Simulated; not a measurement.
# La2Bi4O8I2Os, PBE: a self-consistent calculation at fixed positions

Program: an electronic-structure code (development build), plane waves with its own PAW datasets. The cell is a crystal's, with a point defect. It was generated, and needn't be a real material.

## Input

Lengths are in Å, energies in eV and positions fractional. Keys for the starting density, mixing and convergence are left out.

```yaml
crystal:
  lattice:
    - [8.234316, 0.012374, 0.002568]
    - [0.006187, 4.03966, -0.08297]
    - [4.120257, -0.194052, 9.749204]
  atoms:
    - { symbol: La, position: [0.002301, 0.994958, 0.00155], spin: 0.0 }
    - { symbol: La, position: [0.5028, 0.998362, 0.000953], spin: 0.0 }
    - { symbol: Bi, position: [0.384414, 0.505296, 0.736308], spin: 0.0 }
    - { symbol: Bi, position: [0.880686, 0.492226, 0.73661], spin: 0.0 }
    - { symbol: Bi, position: [0.11807, 0.503035, 0.26293], spin: 0.0 }
    - { symbol: Bi, position: [0.615773, 0.496191, 0.26274], spin: 0.0 }
    - { symbol: O, position: [0.32538, 0.012188, 0.850989], spin: 0.0 }
    - { symbol: O, position: [0.824646, 0.995938, 0.849445], spin: 0.0 }
    - { symbol: O, position: [0.0765, 0.499227, 0.850432], spin: 0.0 }
    - { symbol: O, position: [0.574903, 0.499486, 0.848946], spin: 0.0 }
    - { symbol: O, position: [0.170923, 0.995766, 0.149203], spin: 0.0 }
    - { symbol: O, position: [0.672514, 0.995961, 0.154187], spin: 0.0 }
    - { symbol: O, position: [0.420701, 0.503394, 0.154005], spin: 0.0 }
    - { symbol: O, position: [0.928567, 0.496336, 0.150448], spin: 0.0 }
    - { symbol: I, position: [0.249972, 0.005, 0.500872], spin: 0.0 }
    - { symbol: I, position: [0.750847, 0.000104, 0.501049], spin: 0.0 }
    - { symbol: Os, position: [0.125172, 0.927636, 0.71469], spin: 2.0 }
kpoints:
  mp_grid: { grid: [3, 5, 2], shift: [0.0, 0.5, 0.0] }
magnetization:
  spin_polarized: true
scf:
  occupations: { method: fermi_dirac }
hamiltonian:
  pseudopotentials: { kind: paw }
  xc: pbe
basis:
  ecutwfc: 420
```

## Result

- Free energy: -93037.4941 eV per cell, -5472.7938 eV per atom (its zero depends on the PAW datasets)
- Energy extrapolated to zero smearing: -93037.4084 eV per cell
- Valence electrons: 180
- k-points at the start of the run: 16
- Spin: collinear
- Total spin moment of the cell: about 1.1 μB

Electrons near each atom are the smooth valence density's integral over a sphere (radii in Å: La 1.40, Bi 1.40, O 0.95, I 1.40, Os 1.40). The spheres may overlap, only waves up to 11 Å⁻¹ are summed, and the values aren't ionic charges. The spin moments are the program's own, from other spheres that don't overlap.

| Atom | Electrons | Spin moment, μB |
|---|---|---|
| La 1 | 8.33 | 0.00 |
| La 2 | 8.22 | 0.01 |
| Bi 3 | 12.71 | 0.00 |
| Bi 4 | 12.81 | 0.00 |
| Bi 5 | 12.63 | 0.00 |
| Bi 6 | 12.63 | 0.00 |
| O 7 | 5.63 | 0.06 |
| O 8 | 5.66 | 0.05 |
| O 9 | 5.67 | 0.05 |
| O 10 | 5.64 | 0.01 |
| O 11 | 5.64 | 0.01 |
| O 12 | 5.64 | 0.01 |
| O 13 | 5.64 | 0.00 |
| O 14 | 5.63 | 0.01 |
| I 15 | 15.61 | 0.02 |
| I 16 | 15.09 | 0.01 |
| Os 17 | 15.48 | 0.49 |

Long-wave Fourier components of the smooth valence density, as its integral over the cell times exp(-iG·r), in electrons:

| h k l | d, Å | Re | Im |
|---|---|---|---|
| 0 0 1 | 9.742 | 6.93 | 14.6 |
| 1 0 1 | 7.587 | 7.42 | 11.7 |
| 1 0 0 | 7.583 | 10.1 | -10.4 |
| 1 0 2 | 5.101 | -11.7 | 3.67 |
| 1 0 -1 | 5.098 | -10.4 | -7.00 |
| 0 0 2 | 4.871 | -28.3 | -6.31 |
| 2 0 1 | 4.117 | 8.49 | 1.09 |
| 0 1 0 | 4.037 | 7.37 | 4.73 |
| 2 0 2 | 3.793 | -15.1 | 9.62 |
| 2 0 0 | 3.791 | -8.57 | -11.6 |
| 0 1 -1 | 3.785 | -7.30 | -10.2 |
| 0 1 1 | 3.676 | -15.5 | 9.01 |
| 1 1 0 | 3.592 | 10.6 | -3.25 |
| 1 -1 1 | 3.584 | 8.94 | 5.69 |

This state isn't known to be the ground state.
